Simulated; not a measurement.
# Ca2Si4O10, r2SCAN: a self-consistent calculation at fixed positions

Program: an electronic-structure code (development build), plane waves with its own PAW datasets. The cell is disordered. It was generated, and needn't be a real material.

## Input

Lengths are in Å, energies in eV and positions fractional. Keys for the starting density, mixing and convergence are left out.

```yaml
crystal:
  lattice:
    - [5.43227, -0.091376, -0.044338]
    - [0.312894, 5.595447, 0.305525]
    - [0.376625, 0.691436, 5.540503]
  atoms:
    - { symbol: Ca, position: [0.969295, 0.617691, 0.696313] }
    - { symbol: Ca, position: [0.485614, 0.366571, 0.577973] }
    - { symbol: Si, position: [0.244789, 0.968021, 0.846215] }
    - { symbol: Si, position: [0.007969, 0.486588, 0.214634] }
    - { symbol: Si, position: [0.813699, 0.047829, 0.836092] }
    - { symbol: Si, position: [0.764747, 0.146103, 0.242294] }
    - { symbol: O, position: [0.267122, 0.923774, 0.484742] }
    - { symbol: O, position: [0.053771, 0.236602, 0.990571] }
    - { symbol: O, position: [0.526817, 0.819736, 0.651968] }
    - { symbol: O, position: [0.536046, 0.859231, 0.316286] }
    - { symbol: O, position: [0.754854, 0.75993, 0.112128] }
    - { symbol: O, position: [0.384635, 0.148005, 0.249513] }
    - { symbol: O, position: [0.005515, 0.857791, 0.250558] }
    - { symbol: O, position: [0.056357, 0.171419, 0.463465] }
    - { symbol: O, position: [0.279015, 0.692838, 0.297857] }
    - { symbol: O, position: [0.333908, 0.591179, 0.955144] }
kpoints:
  mp_grid: { grid: [4, 3, 4], shift: [0.5, 0.0, 0.5] }
magnetization:
  spin_polarized: false
scf:
  occupations: { method: fermi_dirac }
  lower_state_search: "off"
hamiltonian:
  pseudopotentials: { kind: paw }
  xc: r2scan
basis:
  ecutwfc: 500
```

## Result

- Free energy: -11851.9018 eV per cell, -740.7439 eV per atom (its zero depends on the PAW datasets)
- Energy extrapolated to zero smearing: -11851.7685 eV per cell
- Valence electrons: 96
- k-points at the start of the run: 24
- Spin: not polarised

Electrons near each atom are the smooth valence density's integral over a sphere (radii in Å: Ca 1.40, Si 1.40, O 0.95). The spheres may overlap, only waves up to 11 Å⁻¹ are summed, and the values aren't ionic charges.

| Atom | Electrons |
|---|---|
| Ca 1 | 8.62 |
| Ca 2 | 8.58 |
| Si 3 | 3.53 |
| Si 4 | 3.74 |
| Si 5 | 3.64 |
| Si 6 | 3.86 |
| O 7 | 5.59 |
| O 8 | 5.73 |
| O 9 | 5.57 |
| O 10 | 5.55 |
| O 11 | 5.60 |
| O 12 | 5.54 |
| O 13 | 5.63 |
| O 14 | 5.62 |
| O 15 | 5.60 |
| O 16 | 5.52 |

Long-wave Fourier components of the smooth valence density, as its integral over the cell times exp(-iG·r), in electrons:

| h k l | d, Å | Re | Im |
|---|---|---|---|
| 0 1 0 | 5.518 | 6.93 | 11.5 |
| 0 0 1 | 5.497 | -8.78 | -9.36 |
| 1 0 0 | 5.422 | 0.53 | -12.4 |
| 0 1 1 | 4.298 | -2.23 | -10.4 |
| 1 0 1 | 3.963 | 4.49 | 5.36 |
| 1 1 0 | 3.924 | -2.92 | -3.43 |
| 1 -1 0 | 3.813 | 1.41 | 3.23 |
| 1 0 -1 | 3.765 | 11.0 | 4.49 |
| 0 1 -1 | 3.586 | -7.68 | 11.3 |
| 1 1 1 | 3.475 | -2.74 | 4.29 |
| 1 -1 -1 | 3.270 | 3.64 | 11.2 |
| 1 -1 1 | 3.012 | 3.85 | 7.73 |
| 1 1 -1 | 2.971 | -1.92 | 4.17 |
| 0 2 0 | 2.759 | -13.6 | -0.59 |

This state isn't known to be the ground state.
